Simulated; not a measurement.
# Rh2BaB2, PBE with spin-orbit coupling: a self-consistent calculation at fixed positions

Program: an electronic-structure code (development build), plane waves with its own PAW datasets. The cell is strained, with displaced atoms. It was generated, and needn't be a real material.

## Input

Lengths are in Å, energies in eV and positions fractional. Keys for the starting density, mixing and convergence are left out.

```yaml
crystal:
  lattice:
    - [-0.03898, 3.938215, -0.022648]
    - [3.957605, -0.03898, 0.075604]
    - [1.850686, 1.982158, -5.690935]
  atoms:
    - { symbol: Rh, position: [0.750925, 0.264481, 0.47992], spin: 1, spin_axis: [0.29357, 0.31443, -0.90275] }
    - { symbol: Rh, position: [0.271445, 0.712189, 0.489471], spin: 1, spin_axis: [0.29357, 0.31443, -0.90275] }
    - { symbol: Ba, position: [0.997002, 0.058053, 0.986618] }
    - { symbol: B, position: [0.310437, 0.281095, 0.369486] }
    - { symbol: B, position: [0.705639, 0.722464, 0.606192] }
kpoints:
  mp_grid: { grid: [5, 5, 3], shift: [0.0, 0.5, 0.0] }
magnetization:
  noncollinear: true
  spin_orbit: true
scf:
  occupations: { method: fermi_dirac }
hamiltonian:
  pseudopotentials: { kind: paw_fr }
  xc: pbe
basis:
  ecutwfc: 420
```

## Result

- Free energy: -19077.5244 eV per cell, -3815.5049 eV per atom (its zero depends on the PAW datasets)
- Energy extrapolated to zero smearing: -19077.4986 eV per cell
- Valence electrons: 50
- k-points at the start of the run: 75
- Spin: spinor wavefunctions, with every site's spin moment under 0.01 μB

Electrons near each atom are the smooth valence density's integral over a sphere (radii in Å: Rh 1.40, Ba 1.40, B 1.15). The spheres may overlap, only waves up to 11 Å⁻¹ are summed, and the values aren't ionic charges.

| Atom | Electrons |
|---|---|
| Rh 1 | 16.76 |
| Rh 2 | 16.74 |
| Ba 3 | 7.38 |
| B 4 | 3.07 |
| B 5 | 3.00 |

Long-wave Fourier components of the smooth valence density, as its integral over the cell times exp(-iG·r), in electrons:

| h k l | d, Å | Re | Im |
|---|---|---|---|
| 0 0 1 | 5.714 | -26.0 | -2.52 |
| 0 1 0 | 3.782 | -0.26 | -2.04 |
| 1 0 1 | 3.735 | 5.68 | 0.52 |
| 1 0 0 | 3.710 | 1.98 | 0.26 |
| 0 1 1 | 3.694 | 5.90 | -0.86 |
| 0 0 2 | 2.857 | 23.0 | 4.41 |
| 1 -1 0 | 2.818 | -14.3 | 3.92 |
| 0 1 -1 | 2.797 | 8.44 | -1.52 |
| 1 1 1 | 2.764 | -14.6 | -2.72 |
| 1 0 2 | 2.753 | 2.47 | 0.45 |
| 1 0 -1 | 2.723 | 5.42 | -0.55 |
| 0 1 2 | 2.693 | 2.84 | -0.75 |
| 1 -1 1 | 2.563 | 18.3 | 0.18 |
| 1 1 0 | 2.506 | 18.4 | -0.61 |

This state isn't known to be the ground state.
